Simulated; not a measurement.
# Cd2F4, r2SCAN: a self-consistent calculation at fixed positions

Program: an electronic-structure code (development build), plane waves with its own PAW datasets. The cell is strained, with displaced atoms. It was generated, and needn't be a real material.

## Input

Lengths are in Å, energies in eV and positions fractional. Keys for the starting density, mixing and convergence are left out.

```yaml
crystal:
  lattice:
    - [-2.705643, 5.567677, 2.87568]
    - [2.577371, 0.057997, 2.631415]
    - [2.652348, 2.765681, -0.01698]
  atoms:
    - { symbol: Cd, position: [0.009286, 0.00601, 0.998713] }
    - { symbol: Cd, position: [0.495011, 0.477915, 0.030032] }
    - { symbol: F, position: [0.122623, 0.390345, 0.244042] }
    - { symbol: F, position: [0.625358, 0.870511, 0.24343] }
    - { symbol: F, position: [0.373913, 0.143304, 0.726653] }
    - { symbol: F, position: [0.876572, 0.630099, 0.741633] }
kpoints:
  mp_grid: { grid: [3, 6, 6], shift: [0.0, 0.0, 0.0] }
magnetization:
  spin_polarized: false
scf:
  occupations: { method: fermi_dirac, width: 0.0554 }
  lower_state_search: "off"
hamiltonian:
  pseudopotentials: { kind: paw }
  xc: r2scan
basis:
  ecutwfc: 500
```

## Result

- Free energy: -19778.5951 eV per cell, -3296.4325 eV per atom (its zero depends on the PAW datasets)
- Energy extrapolated to zero smearing: -19778.5951 eV per cell
- Valence electrons: 68
- k-points at the start of the run: 56
- Spin: not polarised

Electrons near each atom are the smooth valence density's integral over a sphere (radii in Å: Cd 1.40, F 0.96). The spheres may overlap, only waves up to 11 Å⁻¹ are summed, and the values aren't ionic charges.

| Atom | Electrons |
|---|---|
| Cd 1 | 18.53 |
| Cd 2 | 18.52 |
| F 3 | 6.74 |
| F 4 | 6.73 |
| F 5 | 6.74 |
| F 6 | 6.73 |

Long-wave Fourier components of the smooth valence density, as its integral over the cell times exp(-iG·r), in electrons:

| h k l | d, Å | Re | Im |
|---|---|---|---|
| 1 0 0 | 6.418 | 0.15 | -1.58 |
| 1 0 1 | 3.293 | 0.62 | 1.96 |
| 2 0 0 | 3.209 | 28.1 | -0.75 |
| 0 1 1 | 3.177 | 0.48 | 0.84 |
| 0 1 0 | 3.174 | -0.72 | -2.24 |
| 0 0 1 | 3.138 | 26.8 | -2.53 |
| 1 1 1 | 3.106 | 27.6 | -1.47 |
| 1 -1 0 | 3.020 | 27.3 | -1.71 |
| 2 0 1 | 2.759 | 4.24 | -4.55 |
| 1 1 0 | 2.697 | 4.04 | 1.99 |
| 1 -1 -1 | 2.644 | 4.12 | 0.92 |
| 2 1 1 | 2.525 | 0.06 | -2.39 |
| 1 0 -1 | 2.504 | 0.48 | -3.06 |
| 2 -1 0 | 2.436 | -0.93 | 0.03 |

This state isn't known to be the ground state.
